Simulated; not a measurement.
# VF3Ba, HSE06: a self-consistent calculation at fixed positions

Program: an electronic-structure code (development build), plane waves with its own PAW datasets. The cell is a known structure type with other elements put in, then strained and with its atoms displaced. It was generated, and needn't be a real material.

## Input

Lengths are in Å, energies in eV and positions fractional. Keys for the starting density, mixing and convergence are left out.

```yaml
crystal:
  lattice:
    - [4.114975, 0.004461, 2.0e-05]
    - [0.004461, 4.119994, 0.001238]
    - [2.0e-05, 0.001238, 4.101385]
  atoms:
    - { symbol: V, position: [0.508129, 0.478885, 0.525704], spin: 2.0 }
    - { symbol: F, position: [0.455014, 0.525434, 0.013902] }
    - { symbol: F, position: [0.022715, 0.474084, 0.480391] }
    - { symbol: F, position: [0.471648, 0.978607, 0.516491] }
    - { symbol: Ba, position: [0.007485, 0.966462, 0.009555] }
kpoints:
  mp_grid: { grid: [3, 3, 3], shift: [0, 0, 0] }
magnetization:
  spin_polarized: true
scf:
  occupations: { method: fermi_dirac, width: 0.0407 }
hamiltonian:
  pseudopotentials: { kind: paw }
  xc: hse06
basis:
  ecutwfc: 420
```

## Result

The hybrid ran on the mesh above. Its free energy and density were then corrected to a 5×5×5 mesh, by adding the change that a PBE run showed between the two meshes.

- Free energy: -11294.5957 eV per cell, -2258.9191 eV per atom (its zero depends on the PAW datasets)
- Valence electrons: 44
- k-points at the start of the run: 14
- Spin: collinear
- Total spin moment of the cell: about 3.6 μB

Electrons near each atom are the smooth valence density's integral over a sphere (radii in Å: V 1.40, F 0.96, Ba 1.40). The spheres may overlap, only waves up to 11 Å⁻¹ are summed, and the values aren't ionic charges. The spin moments are the program's own, from other spheres that don't overlap.

| Atom | Electrons | Spin moment, μB |
|---|---|---|
| V 1 | 12.49 | 2.31 |
| F 2 | 6.80 | 0.05 |
| F 3 | 6.79 | 0.04 |
| F 4 | 6.79 | 0.04 |
| Ba 5 | 7.44 | 0.09 |

Long-wave Fourier components of the smooth valence density, as its integral over the cell times exp(-iG·r), in electrons:

| h k l | d, Å | Re | Im |
|---|---|---|---|
| 0 1 0 | 4.120 | -10.7 | 0.61 |
| 1 0 0 | 4.115 | -10.5 | -3.43 |
| 0 0 1 | 4.101 | -10.6 | 0.63 |
| 1 1 0 | 2.915 | 6.25 | 0.08 |
| 1 -1 0 | 2.908 | 5.55 | 1.36 |
| 0 1 1 | 2.908 | 5.98 | 2.92 |
| 0 1 -1 | 2.906 | 5.75 | 2.59 |
| 1 0 1 | 2.905 | 5.91 | -2.63 |
| 1 0 -1 | 2.905 | 6.33 | 1.93 |
| 1 1 1 | 2.376 | 8.89 | 2.59 |
| 1 1 -1 | 2.375 | 8.65 | 1.13 |
| 1 -1 -1 | 2.373 | 7.84 | 0.90 |
| 1 -1 1 | 2.372 | 8.96 | 2.30 |
| 0 2 0 | 2.060 | 18.8 | 3.19 |

This state isn't known to be the ground state. A hybrid can settle in a wrong state on a partly filled d or f shell, so these values are doubtful.
